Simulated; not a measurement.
# Ho2Ga6, PBE: a self-consistent calculation at fixed positions

Program: an electronic-structure code (development build), plane waves with its own PAW datasets. The cell matches entry 1522286 of the Crystallography Open Database, at 1.002 times its volume per atom.

## Input

Lengths are in Å, energies in eV and positions fractional. Keys for the starting density, mixing and convergence are left out.

```yaml
crystal:
  lattice:
    - [4.22854029, 0.0, 0.0]
    - [0.0, 8.45708059, 0.0]
    - [0.0, 0.0, 4.22854029]
  atoms:
    - { symbol: Ho, position: [0.0, 0.0, 0.0], spin: 4.0 }
    - { symbol: Ho, position: [0.0, 0.5, 0.0], spin: -4.0 }
    - { symbol: Ga, position: [0.0, 0.25, 0.5] }
    - { symbol: Ga, position: [0.0, 0.75, 0.5] }
    - { symbol: Ga, position: [0.5, 0.0, 0.5] }
    - { symbol: Ga, position: [0.5, 0.5, 0.5] }
    - { symbol: Ga, position: [0.5, 0.25, 0.0] }
    - { symbol: Ga, position: [0.5, 0.75, 0.0] }
kpoints:
  mp_grid: { grid: [4, 2, 4], shift: [0.0, 0.5, 0.0] }
magnetization:
  spin_polarized: true
scf:
  occupations: { method: gaussian, width: 0.0435 }
hamiltonian:
  pseudopotentials: { kind: paw }
  xc: pbe
basis:
  ecutwfc: 420
```

## Result

- Free energy: -45340.6529 eV per cell, -5667.5816 eV per atom (its zero depends on the PAW datasets)
- Energy extrapolated to zero smearing: -45340.6477 eV per cell
- Valence electrons: 120
- k-points at the start of the run: 16 (the crystal's symmetry wasn't imposed)
- Spin: collinear
- Total spin moment of the cell: about 0.0 μB

Electrons near each atom are the smooth valence density's integral over a sphere (radii in Å: Ho 1.40, Ga 1.40). The spheres may overlap, only waves up to 11 Å⁻¹ are summed, and the values aren't ionic charges. The spin moments are the program's own, from other spheres that don't overlap.

| Atom | Electrons | Spin moment, μB |
|---|---|---|
| Ho 1 | 18.94 | 3.58 |
| Ho 2 | 18.94 | -3.58 |
| Ga 3 | 11.96 | 0.00 |
| Ga 4 | 11.96 | 0.00 |
| Ga 5 | 11.96 | -0.01 |
| Ga 6 | 11.96 | 0.01 |
| Ga 7 | 11.96 | 0.00 |
| Ga 8 | 11.96 | 0.00 |

Long-wave Fourier components of the smooth valence density, as its integral over the cell times exp(-iG·r), in electrons:

| h k l | d, Å | Re | Im |
|---|---|---|---|
| 0 2 0 | 4.229 | 11.6 | 0.00 |
| 0 0 1 | 4.229 | 11.6 | 0.00 |
| 1 0 0 | 4.229 | 11.6 | 0.00 |
| 0 2 1 | 2.990 | 8.73 | 0.00 |
| 0 2 -1 | 2.990 | 8.72 | 0.00 |
| 1 2 0 | 2.990 | 8.73 | 0.00 |
| 1 -2 0 | 2.990 | 8.72 | 0.00 |
| 1 0 1 | 2.990 | 8.74 | 0.00 |
| 1 0 -1 | 2.990 | 8.74 | 0.00 |
| 1 2 1 | 2.441 | 70.8 | 0.00 |
| 1 2 -1 | 2.441 | 70.8 | 0.00 |
| 1 -2 1 | 2.441 | 70.8 | 0.00 |
| 1 -2 -1 | 2.441 | 70.8 | 0.00 |
| 0 4 0 | 2.114 | 63.2 | 0.00 |

This state isn't known to be the ground state. An open f shell has many self-consistent states, and a run often ends in a higher one.
